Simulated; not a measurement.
# Mg2S2O8Au, a composed functional: a self-consistent calculation at fixed positions

Program: an electronic-structure code (development build), plane waves with its own PAW datasets. The cell is a crystal's, with a point defect. It was generated, and needn't be a real material.

## Input

Lengths are in Å, energies in eV and positions fractional. Keys for the starting density, mixing and convergence are left out.

```yaml
crystal:
  lattice:
    - [2.707111, 4.097355, -0.01578]
    - [2.697877, -4.091292, 0.020044]
    - [-0.005353, 0.029529, -6.783385]
  atoms:
    - { symbol: Mg, position: [0.985144, 0.996352, 0.008633] }
    - { symbol: Mg, position: [0.006342, 0.992848, 0.492763] }
    - { symbol: S, position: [0.36968, 0.627606, 0.751252] }
    - { symbol: S, position: [0.62268, 0.362983, 0.246441] }
    - { symbol: O, position: [0.254099, 0.741939, 0.938668] }
    - { symbol: O, position: [0.746359, 0.256294, 0.444991] }
    - { symbol: O, position: [0.755386, 0.255316, 0.064394] }
    - { symbol: O, position: [0.25421, 0.747804, 0.553923] }
    - { symbol: O, position: [0.704771, 0.779573, 0.74855] }
    - { symbol: O, position: [0.289014, 0.217295, 0.252891] }
    - { symbol: O, position: [0.777007, 0.717661, 0.248457] }
    - { symbol: O, position: [0.23084, 0.27937, 0.744507] }
    - { symbol: Au, position: [0.778556, 0.373899, 0.806233] }
kpoints:
  mp_grid: { grid: [4, 4, 3], shift: [0.0, 0.0, 0.0] }
magnetization:
  spin_polarized: false
scf:
  occupations: { method: fermi_dirac }
  lower_state_search: "off"
hamiltonian:
  pseudopotentials: { kind: paw }
  xc: { exchange: { slater: 0.5, rpw86: 0.5 }, correlation: lyp }
basis:
  ecutwfc: 420
```

## Result

- Free energy: -23064.2294 eV per cell, -1774.1715 eV per atom (its zero depends on the PAW datasets)
- Energy extrapolated to zero smearing: -23064.1997 eV per cell
- Valence electrons: 99
- k-points at the start of the run: 26
- Spin: not polarised

Electrons near each atom are the smooth valence density's integral over a sphere (radii in Å: Mg 1.40, S 1.32, O 0.95, Au 1.40). The spheres may overlap, only waves up to 11 Å⁻¹ are summed, and the values aren't ionic charges.

| Atom | Electrons |
|---|---|
| Mg 1 | 9.26 |
| Mg 2 | 9.23 |
| S 3 | 8.47 |
| S 4 | 8.33 |
| O 5 | 5.79 |
| O 6 | 5.71 |
| O 7 | 6.00 |
| O 8 | 5.70 |
| O 9 | 5.92 |
| O 10 | 5.89 |
| O 11 | 5.80 |
| O 12 | 5.82 |
| Au 13 | 18.33 |

Long-wave Fourier components of the smooth valence density, as its integral over the cell times exp(-iG·r), in electrons:

| h k l | d, Å | Re | Im |
|---|---|---|---|
| 0 0 1 | 6.783 | 5.45 | 15.0 |
| 1 0 0 | 4.516 | 12.3 | 15.0 |
| 0 1 0 | 4.506 | 0.01 | -10.3 |
| 1 -1 0 | 4.094 | 1.49 | -8.13 |
| 1 0 1 | 3.765 | 0.19 | 7.09 |
| 0 1 -1 | 3.764 | -1.16 | 6.64 |
| 1 0 -1 | 3.753 | 1.90 | 4.88 |
| 0 1 1 | 3.743 | -5.93 | -13.2 |
| 1 -1 1 | 3.519 | -10.1 | -11.9 |
| 1 -1 -1 | 3.492 | 2.61 | 9.75 |
| 0 0 2 | 3.392 | -5.44 | 7.84 |
| 0 1 -2 | 2.718 | 17.0 | 11.6 |
| 1 0 2 | 2.716 | 9.34 | -6.76 |
| 1 0 -2 | 2.707 | 21.4 | -8.64 |

This state isn't known to be the ground state.
